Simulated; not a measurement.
# Ni4Si2O8, a composed functional: a self-consistent calculation at fixed positions

Program: an electronic-structure code (development build), plane waves with its own PAW datasets. The cell matches entry 1529933 of the Crystallography Open Database, at 0.981 times its volume per atom.

## Input

Lengths are in Å, energies in eV and positions fractional. Keys for the starting density, mixing and convergence are left out.

```yaml
crystal:
  lattice:
    - [0.0, 3.966408, 3.966408]
    - [3.966408, 0.0, 3.966408]
    - [3.966408, 3.966408, 0.0]
  atoms:
    - { symbol: Ni, position: [0.5, 0.5, 0.5] }
    - { symbol: Ni, position: [0.0, 0.5, 0.5] }
    - { symbol: Ni, position: [0.5, 0.5, 0.0] }
    - { symbol: Ni, position: [0.5, 0.0, 0.5] }
    - { symbol: Si, position: [0.125, 0.125, 0.125] }
    - { symbol: Si, position: [0.875, 0.875, 0.875] }
    - { symbol: O, position: [0.2434, 0.2434, 0.2434] }
    - { symbol: O, position: [0.2302, 0.7566, 0.7566] }
    - { symbol: O, position: [0.2434, 0.2434, 0.7698] }
    - { symbol: O, position: [0.7566, 0.2302, 0.7566] }
    - { symbol: O, position: [0.7698, 0.2434, 0.2434] }
    - { symbol: O, position: [0.7566, 0.7566, 0.7566] }
    - { symbol: O, position: [0.2434, 0.7698, 0.2434] }
    - { symbol: O, position: [0.7566, 0.7566, 0.2302] }
kpoints:
  mp_grid: { grid: [4, 4, 4], shift: [0.0, 0.0, 0.0] }
magnetization:
  spin_polarized: false
scf:
  occupations: { method: methfessel_paxton, width: 0.0118 }
  lower_state_search: "off"
hamiltonian:
  pseudopotentials: { kind: paw }
  xc: { exchange: { rpw86: 0.43, slater: 0.57 }, correlation: lda }
basis:
  ecutwfc: 420
```

## Result

- Free energy: -29099.0533 eV per cell, -2078.5038 eV per atom (its zero depends on the PAW datasets)
- Energy extrapolated to zero smearing: -29099.0530 eV per cell
- Valence electrons: 128
- k-points at the start of the run: 8
- Spin: not polarised

Electrons near each atom are the smooth valence density's integral over a sphere (radii in Å: Ni 1.38, Si 1.40, O 0.95). The spheres may overlap, only waves up to 11 Å⁻¹ are summed, and the values aren't ionic charges.

| Atom | Electrons |
|---|---|
| Ni 1 | 17.94 |
| Ni 2 | 17.94 |
| Ni 3 | 17.94 |
| Ni 4 | 17.94 |
| Si 5 | 7.31 |
| Si 6 | 7.31 |
| O 7 | 5.87 |
| O 8 | 5.87 |
| O 9 | 5.87 |
| O 10 | 5.87 |
| O 11 | 5.87 |
| O 12 | 5.87 |
| O 13 | 5.87 |
| O 14 | 5.87 |

Long-wave Fourier components of the smooth valence density, as its integral over the cell times exp(-iG·r), in electrons:

| h k l | d, Å | Re | Im |
|---|---|---|---|
| 0 0 1 | 4.580 | -25.6 | 0.00 |
| 0 1 0 | 4.580 | -25.6 | 0.00 |
| 1 0 0 | 4.580 | -25.6 | 0.00 |
| 1 1 1 | 4.580 | 25.6 | 0.00 |
| 1 2 1 | 2.805 | -1.74 | 0.00 |
| 2 1 1 | 2.805 | -1.74 | 0.00 |
| 0 1 -1 | 2.805 | 1.74 | 0.00 |
| 1 0 -1 | 2.805 | 1.74 | 0.00 |
| 1 1 2 | 2.805 | -1.74 | 0.00 |
| 1 -1 0 | 2.805 | 1.74 | 0.00 |
| 0 1 2 | 2.392 | -25.2 | 0.00 |
| 0 2 1 | 2.392 | -25.2 | 0.00 |
| 1 0 2 | 2.392 | -25.2 | 0.00 |
| 1 1 -1 | 2.392 | 25.2 | 0.00 |

This state isn't known to be the ground state.
